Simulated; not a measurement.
# Y8F8S8, r2SCAN: a self-consistent calculation at fixed positions

Program: an electronic-structure code (development build), plane waves with its own PAW datasets. The cell is disordered. It was generated, and needn't be a real material.

## Input

Lengths are in Å, energies in eV and positions fractional. Keys for the starting density, mixing and convergence are left out.

```yaml
crystal:
  lattice:
    - [8.39453, -0.687012, 0.366503]
    - [1.995773, 7.577116, 0.830738]
    - [-0.225516, 0.793524, 8.504277]
  atoms:
    - { symbol: "Y", position: [0.989878, 0.205494, 0.246535] }
    - { symbol: "Y", position: [0.175073, 0.598762, 0.195487] }
    - { symbol: "Y", position: [0.710901, 0.980371, 0.967411] }
    - { symbol: "Y", position: [0.72513, 0.015032, 0.542124] }
    - { symbol: F, position: [0.0771, 0.827021, 0.576392] }
    - { symbol: F, position: [0.107442, 0.307345, 0.944891] }
    - { symbol: F, position: [0.965765, 0.142159, 0.866819] }
    - { symbol: F, position: [0.010248, 0.928466, 0.097324] }
    - { symbol: "Y", position: [0.576415, 0.608681, 0.85793] }
    - { symbol: "Y", position: [0.423197, 0.170555, 0.22469] }
    - { symbol: "Y", position: [0.470891, 0.450177, 0.510123] }
    - { symbol: "Y", position: [0.272842, 0.969519, 0.914156] }
    - { symbol: F, position: [0.906226, 0.507084, 0.365458] }
    - { symbol: F, position: [0.976444, 0.443424, 0.69819] }
    - { symbol: F, position: [0.715785, 0.432116, 0.298598] }
    - { symbol: F, position: [0.959961, 0.317173, 0.535724] }
    - { symbol: S, position: [0.8518, 0.791839, 0.297265] }
    - { symbol: S, position: [0.55085, 0.690496, 0.199538] }
    - { symbol: S, position: [0.774526, 0.615122, 0.554502] }
    - { symbol: S, position: [0.210886, 0.549156, 0.846888] }
    - { symbol: S, position: [0.830736, 0.587873, 0.109644] }
    - { symbol: S, position: [0.431148, 0.286713, 0.859132] }
    - { symbol: S, position: [0.771506, 0.305788, 0.72254] }
    - { symbol: S, position: [0.251123, 0.873868, 0.388555] }
kpoints:
  mp_grid: { grid: [2, 3, 2], shift: [0.5, 0.5, 0.5] }
magnetization:
  spin_polarized: false
scf:
  occupations: { method: fermi_dirac }
  lower_state_search: "off"
hamiltonian:
  pseudopotentials: { kind: paw }
  xc: r2scan
basis:
  ecutwfc: 500
```

## Result

- Free energy: -44599.7668 eV per cell, -1858.3236 eV per atom (its zero depends on the PAW datasets)
- Energy extrapolated to zero smearing: -44599.5478 eV per cell
- Valence electrons: 192
- k-points at the start of the run: 6
- Spin: not polarised

Electrons near each atom are the smooth valence density's integral over a sphere (radii in Å: Y 1.40, F 0.96, S 1.32). The spheres may overlap, only waves up to 11 Å⁻¹ are summed, and the values aren't ionic charges.

| Atom | Electrons |
|---|---|
| Y 1 | 8.51 |
| Y 2 | 8.61 |
| Y 3 | 8.64 |
| Y 4 | 8.61 |
| F 5 | 6.61 |
| F 6 | 6.64 |
| F 7 | 6.67 |
| F 8 | 6.69 |
| Y 9 | 8.65 |
| Y 10 | 8.72 |
| Y 11 | 8.63 |
| Y 12 | 8.53 |
| F 13 | 6.73 |
| F 14 | 6.62 |
| F 15 | 6.71 |
| F 16 | 6.66 |
| S 17 | 5.17 |
| S 18 | 5.12 |
| S 19 | 5.10 |
| S 20 | 5.01 |
| S 21 | 5.26 |
| S 22 | 5.24 |
| S 23 | 5.12 |
| S 24 | 5.07 |

Long-wave Fourier components of the smooth valence density, as its integral over the cell times exp(-iG·r), in electrons:

| h k l | d, Å | Re | Im |
|---|---|---|---|
| 0 0 1 | 8.390 | 5.44 | -9.01 |
| 1 0 0 | 8.293 | 23.3 | 14.8 |
| 0 1 0 | 7.613 | -13.3 | -8.75 |
| 0 1 1 | 6.257 | 25.5 | 0.15 |
| 1 1 0 | 6.190 | 3.32 | -12.9 |
| 1 0 -1 | 5.973 | -3.16 | -12.8 |
| 1 0 1 | 5.826 | -3.65 | -19.4 |
| 1 1 1 | 5.337 | -4.13 | 4.28 |
| 0 1 -1 | 5.173 | 7.82 | -1.10 |
| 1 -1 0 | 5.165 | 0.56 | 0.39 |
| 1 -1 -1 | 4.710 | 28.1 | 13.1 |
| 1 1 -1 | 4.688 | -8.60 | -7.01 |
| 0 0 2 | 4.195 | -0.96 | 11.0 |
| 2 0 0 | 4.146 | 10.9 | 0.46 |

This state isn't known to be the ground state.
